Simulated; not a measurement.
# W4Rh12, PBE: a self-consistent calculation at fixed positions

Program: an electronic-structure code (development build), plane waves with its own PAW datasets. The cell is a slab in vacuum. It was generated, and needn't be a real material.

## Input

Lengths are in Å, energies in eV and positions fractional. Keys for the starting density, mixing and convergence are left out.

```yaml
crystal:
  lattice:
    - [5.627575, 0.0, 0.0]
    - [-0.005017, 4.49698, 0.0]
    - [0.0, 0.0, 18.449651]
  atoms:
    - { symbol: W, position: [0.247563, 0.235094, 0.221159] }
    - { symbol: W, position: [0.736941, 0.242163, 0.487494] }
    - { symbol: W, position: [0.251418, 0.743807, 0.041372] }
    - { symbol: W, position: [0.76136, 0.740406, 0.308511] }
    - { symbol: Rh, position: [0.493833, 0.256087, 0.089463] }
    - { symbol: Rh, position: [0.994174, 0.251361, 0.351711] }
    - { symbol: Rh, position: [0.493584, 0.743318, 0.17121] }
    - { symbol: Rh, position: [0.015049, 0.74296, 0.440634] }
    - { symbol: Rh, position: [0.7322, 0.242094, 0.226197] }
    - { symbol: Rh, position: [0.248484, 0.264485, 0.484754] }
    - { symbol: Rh, position: [0.995458, 0.733897, 0.178004] }
    - { symbol: Rh, position: [0.494146, 0.746787, 0.443122] }
    - { symbol: Rh, position: [0.996372, 0.226828, 0.087482] }
    - { symbol: Rh, position: [0.506255, 0.246765, 0.350783] }
    - { symbol: Rh, position: [0.74542, 0.763178, 0.045176] }
    - { symbol: Rh, position: [0.240649, 0.736132, 0.308152] }
kpoints:
  mp_grid: { grid: [3, 4, 1], shift: [0.0, 0.0, 0.0] }
magnetization:
  spin_polarized: false
scf:
  occupations: { method: fermi_dirac }
  lower_state_search: "off"
hamiltonian:
  pseudopotentials: { kind: paw }
  xc: pbe
basis:
  ecutwfc: 420
```

## Result

- Free energy: -118367.6005 eV per cell, -7397.9750 eV per atom (its zero depends on the PAW datasets)
- Energy extrapolated to zero smearing: -118367.2915 eV per cell
- Valence electrons: 260
- k-points at the start of the run: 7
- Spin: not polarised

Electrons near each atom are the smooth valence density's integral over a sphere (radii in Å: W 1.40, Rh 1.40). The spheres may overlap, only waves up to 11 Å⁻¹ are summed, and the values aren't ionic charges.

| Atom | Electrons |
|---|---|
| W 1 | 12.24 |
| W 2 | 12.01 |
| W 3 | 12.05 |
| W 4 | 12.28 |
| Rh 5 | 16.21 |
| Rh 6 | 16.34 |
| Rh 7 | 16.30 |
| Rh 8 | 16.18 |
| Rh 9 | 16.35 |
| Rh 10 | 16.08 |
| Rh 11 | 16.28 |
| Rh 12 | 16.18 |
| Rh 13 | 16.16 |
| Rh 14 | 16.32 |
| Rh 15 | 16.08 |
| Rh 16 | 16.32 |

Long-wave Fourier components of the smooth valence density, as the integral over the cell of the density times exp(-iG·r), in electrons:

| h k l | d, Å | Re | Im |
|---|---|---|---|
| 0 0 1 | 18.450 | -14.4 | -156 |
| 0 0 2 | 9.225 | 14.3 | -2.64 |
| 0 0 3 | 6.150 | -14.4 | -53.2 |
| 1 0 0 | 5.628 | -1.17 | -1.36 |
| 1 0 1 | 5.383 | -0.13 | 8.73 |
| 1 0 -1 | 5.383 | -1.69 | 9.11 |
| 1 0 2 | 4.804 | 3.69 | -0.42 |
| 1 0 -2 | 4.804 | -7.37 | -5.99 |
| 0 0 4 | 4.612 | 9.95 | -6.37 |
| 0 1 0 | 4.497 | -1.39 | 0.07 |
| 0 1 1 | 4.369 | 4.12 | 14.8 |
| 0 1 -1 | 4.369 | 2.73 | 12.6 |
| 1 0 3 | 4.152 | 1.80 | 4.51 |
| 1 0 -3 | 4.152 | 5.09 | 2.26 |

This state isn't known to be the ground state.
